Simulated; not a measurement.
# CdI2, HSE06: a self-consistent calculation at fixed positions

Program: an electronic-structure code (development build), plane waves with its own PAW datasets. The cell is a known structure type with other elements put in, at an estimated volume. It was generated, and needn't be a real material.

## Input

Lengths are in Å, energies in eV and positions fractional. Keys for the starting density, mixing and convergence are left out.

```yaml
crystal:
  lattice:
    - [1.353356, -4.161502, 0.0]
    - [0.0, 2.300811, -3.722361]
    - [7.074874, 0.0, 0.0]
  atoms:
    - { symbol: Cd, position: [0.0, 0.0, 0.0] }
    - { symbol: I, position: [0.5, 0.75, 0.75] }
    - { symbol: I, position: [0.5, 0.25, 0.25] }
kpoints:
  mp_grid: { grid: [3, 3, 2], shift: [0, 0, 0] }
magnetization:
  spin_polarized: false
scf:
  occupations: { method: fermi_dirac }
hamiltonian:
  pseudopotentials: { kind: paw }
  xc: hse06
basis:
  ecutwfc: 420
```

## Result

The hybrid ran on the mesh above. Its free energy and density were then corrected to a 5×5×3 mesh, by adding the change that a PBE run showed between the two meshes.

- Free energy: -23295.2529 eV per cell, -7765.0843 eV per atom (its zero depends on the PAW datasets)
- Valence electrons: 54
- k-points at the start of the run: 8
- Spin: not polarised

Electrons near each atom are the smooth valence density's integral over a sphere (radii in Å: Cd 1.40, I 1.40). The spheres may overlap, only waves up to 11 Å⁻¹ are summed, and the values aren't ionic charges.

| Atom | Electrons |
|---|---|
| Cd 1 | 18.51 |
| I 2 | 15.10 |
| I 3 | 15.10 |

Long-wave Fourier components of the smooth valence density, as its integral over the cell times exp(-iG·r), in electrons:

| h k l | d, Å | Re | Im |
|---|---|---|---|
| 0 0 1 | 6.608 | 18.1 | 0.00 |
| 1 0 1 | 3.722 | 15.1 | 0.00 |
| 1 -1 0 | 3.722 | 15.1 | 0.00 |
| 0 1 0 | 3.722 | 15.1 | 0.00 |
| 1 0 0 | 3.540 | -8.26 | 0.00 |
| 1 -1 1 | 3.540 | -8.26 | 0.00 |
| 0 1 1 | 3.540 | -8.26 | 0.00 |
| 0 0 2 | 3.304 | -7.59 | 0.00 |
| 0 1 -1 | 3.010 | 33.7 | 0.00 |
| 1 0 2 | 3.010 | 33.7 | 0.00 |
| 1 -1 -1 | 3.010 | 33.7 | 0.00 |
| 1 0 -1 | 2.740 | 12.5 | 0.00 |
| 0 1 2 | 2.740 | 12.5 | 0.00 |
| 1 -1 2 | 2.740 | 12.5 | 0.00 |

This state isn't known to be the ground state.
